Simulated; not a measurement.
# RbCd4As3, a composed functional: a self-consistent calculation at fixed positions

Program: an electronic-structure code (development build), plane waves with its own PAW datasets. The cell is a known structure type with other elements put in, at an estimated volume, with no exact symmetry. It was generated, and needn't be a real material.

## Input

Lengths are in Å, energies in eV and positions fractional. Keys for the starting density, mixing and convergence are left out.

```yaml
crystal:
  lattice:
    - [4.34916229, 0.02484046, 0.02136578]
    - [-2.15306885, 3.75056889, -0.07588056]
    - [-2.10861281, 1.03473636, 11.86088347]
  atoms:
    - { symbol: Rb, position: [0.548396, 0.539044, 0.516368] }
    - { symbol: Cd, position: [0.073418, 0.92872, 0.242086] }
    - { symbol: Cd, position: [0.896413, 0.127125, 0.737101] }
    - { symbol: Cd, position: [0.303661, 0.741044, 0.933063] }
    - { symbol: Cd, position: [0.716189, 0.353397, 0.112158] }
    - { symbol: As, position: [0.261682, 0.868904, 0.692538] }
    - { symbol: As, position: [0.761497, 0.219754, 0.295842] }
    - { symbol: As, position: [0.013979, 0.00086, 0.99137] }
kpoints:
  mp_grid: { grid: [5, 5, 2], shift: [0.0, 0.5, 0.0] }
magnetization:
  spin_polarized: false
scf:
  occupations: { method: methfessel_paxton, width: 0.0793 }
  lower_state_search: "off"
hamiltonian:
  pseudopotentials: { kind: paw }
  xc: { exchange: pbe, correlation: vwn5 }
basis:
  ecutwfc: 420
```

## Result

- Free energy: -51227.2572 eV per cell, -6403.4071 eV per atom (its zero depends on the PAW datasets)
- Energy extrapolated to zero smearing: -51227.2572 eV per cell
- Valence electrons: 134
- k-points at the start of the run: 26
- Spin: not polarised

Electrons near each atom are the smooth valence density's integral over a sphere (radii in Å: Rb 1.40, Cd 1.40, As 1.40). The spheres may overlap, only waves up to 11 Å⁻¹ are summed, and the values aren't ionic charges.

| Atom | Electrons |
|---|---|
| Rb 1 | 7.52 |
| Cd 2 | 18.95 |
| Cd 3 | 18.94 |
| Cd 4 | 18.93 |
| Cd 5 | 19.06 |
| As 6 | 14.31 |
| As 7 | 14.51 |
| As 8 | 14.36 |

Long-wave Fourier components of the smooth valence density, as its integral over the cell times exp(-iG·r), in electrons:

| h k l | d, Å | Re | Im |
|---|---|---|---|
| 0 0 1 | 11.887 | 28.7 | -3.33 |
| 0 0 2 | 5.944 | -21.8 | -10.5 |
| 0 0 3 | 3.962 | 24.0 | 7.53 |
| 1 0 0 | 3.760 | 24.0 | 3.50 |
| 0 1 0 | 3.754 | 30.8 | -2.83 |
| 1 -1 -1 | 3.715 | 19.7 | -0.79 |
| 1 0 -1 | 3.708 | -12.0 | -1.61 |
| 1 -1 0 | 3.685 | -16.1 | -8.07 |
| 0 1 1 | 3.655 | -10.1 | 12.5 |
| 0 1 -1 | 3.509 | 19.9 | -2.95 |
| 1 0 1 | 3.473 | 29.1 | -7.33 |
| 1 -1 -2 | 3.422 | 29.8 | 2.45 |
| 1 0 -2 | 3.355 | -33.7 | -8.90 |
| 1 -1 1 | 3.353 | -32.7 | -7.34 |

This state isn't known to be the ground state.
